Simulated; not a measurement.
# Sc6Sn2B2, r2SCAN: a self-consistent calculation at fixed positions

Program: an electronic-structure code (development build), plane waves with its own PAW datasets. The cell is strained, with displaced atoms. It was generated, and needn't be a real material.

## Input

Lengths are in Å, energies in eV and positions fractional. Keys for the starting density, mixing and convergence are left out.

```yaml
crystal:
  lattice:
    - [4.531644, -0.008713, -4.511058]
    - [-0.010178, 4.637088, -0.001465]
    - [4.553223, -0.011642, 4.532637]
  atoms:
    - { symbol: Sc, position: [0.249414, 0.476509, 0.735944] }
    - { symbol: Sc, position: [0.757909, 0.489531, 0.248992] }
    - { symbol: Sc, position: [0.037682, 0.010769, 0.490997] }
    - { symbol: Sc, position: [0.482435, 0.03441, 0.983243] }
    - { symbol: Sc, position: [0.242708, 0.478167, 0.258658] }
    - { symbol: Sc, position: [0.726036, 0.524107, 0.742051] }
    - { symbol: Sn, position: [0.993603, 0.034248, 0.977086] }
    - { symbol: Sn, position: [0.510951, 0.983076, 0.495899] }
    - { symbol: B, position: [0.002623, 0.486206, 0.478457] }
    - { symbol: B, position: [0.498352, 0.477162, 0.988747] }
kpoints:
  mp_grid: { grid: [3, 4, 3], shift: [0.5, 0.5, 0.5] }
magnetization:
  spin_polarized: false
scf:
  occupations: { method: methfessel_paxton, width: 0.0136 }
  lower_state_search: "off"
hamiltonian:
  pseudopotentials: { kind: paw }
  xc: r2scan
basis:
  ecutwfc: 500
```

## Result

- Free energy: -25239.4951 eV per cell, -2523.9495 eV per atom (its zero depends on the PAW datasets)
- Energy extrapolated to zero smearing: -25239.4951 eV per cell
- Valence electrons: 100
- k-points at the start of the run: 18
- Spin: not polarised

Electrons near each atom are the smooth valence density's integral over a sphere (radii in Å: Sc 1.40, Sn 1.40, B 1.15). The spheres may overlap, only waves up to 11 Å⁻¹ are summed, and the values aren't ionic charges.

| Atom | Electrons |
|---|---|
| Sc 1 | 9.71 |
| Sc 2 | 9.67 |
| Sc 3 | 9.66 |
| Sc 4 | 9.73 |
| Sc 5 | 9.78 |
| Sc 6 | 9.68 |
| Sn 7 | 12.37 |
| Sn 8 | 12.41 |
| B 9 | 3.15 |
| B 10 | 3.11 |

Long-wave Fourier components of the smooth valence density, as its integral over the cell times exp(-iG·r), in electrons:

| h k l | d, Å | Re | Im |
|---|---|---|---|
| 0 0 1 | 6.425 | -1.89 | 1.70 |
| 1 0 0 | 6.394 | -0.67 | -2.14 |
| 0 1 0 | 4.637 | -0.01 | -5.87 |
| 1 0 1 | 4.542 | 0.46 | -0.46 |
| 1 0 -1 | 4.522 | 0.47 | 3.64 |
| 0 1 -1 | 3.766 | 2.03 | -5.96 |
| 1 -1 0 | 3.759 | 3.24 | 0.74 |
| 0 1 1 | 3.754 | -0.15 | -2.52 |
| 1 1 0 | 3.749 | -2.88 | -3.51 |
| 1 -1 1 | 3.252 | 7.18 | 2.39 |
| 1 1 -1 | 3.238 | 8.01 | 0.40 |
| 1 1 1 | 3.238 | 7.95 | 2.22 |
| 1 -1 -1 | 3.236 | 7.72 | -5.44 |
| 0 0 2 | 3.212 | 7.20 | 4.67 |

This state isn't known to be the ground state.
